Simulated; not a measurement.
# GaNb4S8, PBEsol: a self-consistent calculation at fixed positions

Program: an electronic-structure code (development build), plane waves with its own PAW datasets. The cell is strained, with displaced atoms. It was generated, and needn't be a real material.

## Input

Lengths are in Å, energies in eV and positions fractional. Keys for the starting density, mixing and convergence are left out.

```yaml
crystal:
  lattice:
    - [-0.032854, 4.978688, 5.041814]
    - [5.024205, -0.064774, 5.073735]
    - [4.983826, 4.97023, -0.024395]
  atoms:
    - { symbol: Ga, position: [0.96776, 0.000373, 0.983528] }
    - { symbol: Nb, position: [0.635202, 0.600886, 0.617542] }
    - { symbol: Nb, position: [0.208697, 0.559612, 0.64012] }
    - { symbol: Nb, position: [0.604498, 0.597084, 0.169052] }
    - { symbol: Nb, position: [0.584114, 0.188352, 0.603363] }
    - { symbol: S, position: [0.389294, 0.392554, 0.342101] }
    - { symbol: S, position: [0.918251, 0.355578, 0.412375] }
    - { symbol: S, position: [0.414105, 0.320235, 0.903893] }
    - { symbol: S, position: [0.338558, 0.904276, 0.386359] }
    - { symbol: S, position: [0.901087, 0.853191, 0.856467] }
    - { symbol: S, position: [0.410239, 0.887894, 0.875972] }
    - { symbol: S, position: [0.872237, 0.847734, 0.439778] }
    - { symbol: S, position: [0.88938, 0.405241, 0.819823] }
kpoints:
  mp_grid: { grid: [3, 3, 3], shift: [0.5, 0.5, 0.5] }
magnetization:
  spin_polarized: false
scf:
  occupations: { method: fermi_dirac }
  lower_state_search: "off"
hamiltonian:
  pseudopotentials: { kind: paw }
  xc: pbesol
basis:
  ecutwfc: 420
```

## Result

- Free energy: -28814.1251 eV per cell, -2216.4712 eV per atom (its zero depends on the PAW datasets)
- Energy extrapolated to zero smearing: -28814.0130 eV per cell
- Valence electrons: 113
- k-points at the start of the run: 14
- Spin: not polarised

Electrons near each atom are the smooth valence density's integral over a sphere (radii in Å: Ga 1.40, Nb 1.40, S 1.32). The spheres may overlap, only waves up to 11 Å⁻¹ are summed, and the values aren't ionic charges.

| Atom | Electrons |
|---|---|
| Ga 1 | 12.26 |
| Nb 2 | 11.51 |
| Nb 3 | 11.59 |
| Nb 4 | 11.45 |
| Nb 5 | 11.69 |
| S 6 | 5.81 |
| S 7 | 5.35 |
| S 8 | 5.57 |
| S 9 | 5.24 |
| S 10 | 5.58 |
| S 11 | 5.41 |
| S 12 | 5.35 |
| S 13 | 5.55 |

Long-wave Fourier components of the smooth valence density, as the integral over the cell of the density times exp(-iG·r), in electrons:

| h k l | d, Å | Re | Im |
|---|---|---|---|
| 0 1 0 | 5.864 | -11.2 | 6.13 |
| 1 0 0 | 5.814 | -10.0 | 11.2 |
| 0 0 1 | 5.801 | -9.07 | 16.4 |
| 1 1 1 | 5.763 | -6.64 | -9.19 |
| 1 1 0 | 5.070 | 14.1 | 2.91 |
| 0 1 1 | 5.020 | 18.4 | 1.53 |
| 1 0 1 | 5.006 | 12.7 | 3.21 |
| 0 1 -1 | 3.582 | 11.7 | 2.83 |
| 1 -1 0 | 3.571 | 14.2 | -1.80 |
| 1 2 1 | 3.570 | 9.60 | 6.39 |
| 1 0 -1 | 3.565 | 10.7 | -1.40 |
| 2 1 1 | 3.542 | 11.1 | 16.0 |
| 1 1 2 | 3.519 | 8.63 | 2.57 |
| 1 2 0 | 3.066 | 17.2 | 9.15 |

This state isn't known to be the ground state.
